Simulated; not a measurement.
# ScRu, a composed functional: a self-consistent calculation at fixed positions

Program: an electronic-structure code (development build), plane waves with its own PAW datasets. The cell matches entry 1523180 of the Crystallography Open Database, at 1.036 times its volume per atom.

## Input

Lengths are in Å, energies in eV and positions fractional. Keys for the starting density, mixing and convergence are left out.

```yaml
crystal:
  lattice:
    - [3.240782, 0.0, 0.0]
    - [0.0, 3.240782, 0.0]
    - [0.0, 0.0, 3.240782]
  atoms:
    - { symbol: Sc, position: [0.5, 0.5, 0.5] }
    - { symbol: Ru, position: [0.0, 0.0, 0.0] }
kpoints:
  mp_grid: { grid: [6, 6, 6], shift: [0.0, 0.0, 0.0] }
magnetization:
  spin_polarized: false
scf:
  occupations: { method: cold, width: 0.2172 }
  lower_state_search: "off"
hamiltonian:
  pseudopotentials: { kind: paw }
  xc:
    exchange: { pbe: { weight: 1.0, kappa: 0.789, mu: 0.1495 } }
    correlation: pbe
basis:
  ecutwfc: 420
```

## Result

- Free energy: -7944.3785 eV per cell, -3972.1892 eV per atom (its zero depends on the PAW datasets)
- Energy extrapolated to zero smearing: -7944.3846 eV per cell
- Valence electrons: 27
- k-points at the start of the run: 20
- Spin: not polarised

Electrons near each atom are the smooth valence density's integral over a sphere (radii in Å: Sc 1.40, Ru 1.40). The spheres may overlap, only waves up to 11 Å⁻¹ are summed, and the values aren't ionic charges.

| Atom | Electrons |
|---|---|
| Sc 1 | 9.78 |
| Ru 2 | 15.10 |

Long-wave Fourier components of the smooth valence density, as its integral over the cell times exp(-iG·r), in electrons:

| h k l | d, Å | Re | Im |
|---|---|---|---|
| 0 0 1 | 3.241 | 3.60 | 0.00 |
| 0 1 0 | 3.241 | 3.60 | 0.00 |
| 1 0 0 | 3.241 | 3.60 | 0.00 |
| 0 1 1 | 2.292 | 11.9 | 0.00 |
| 0 1 -1 | 2.292 | 11.9 | 0.00 |
| 1 0 1 | 2.292 | 11.9 | 0.00 |
| 1 0 -1 | 2.292 | 11.9 | 0.00 |
| 1 1 0 | 2.292 | 11.9 | 0.00 |
| 1 -1 0 | 2.292 | 11.9 | 0.00 |
| 1 1 1 | 1.871 | 1.41 | 0.00 |
| 1 1 -1 | 1.871 | 1.41 | 0.00 |
| 1 -1 1 | 1.871 | 1.41 | 0.00 |
| 1 -1 -1 | 1.871 | 1.41 | 0.00 |
| 0 0 2 | 1.620 | 6.57 | 0.00 |

This state isn't known to be the ground state.
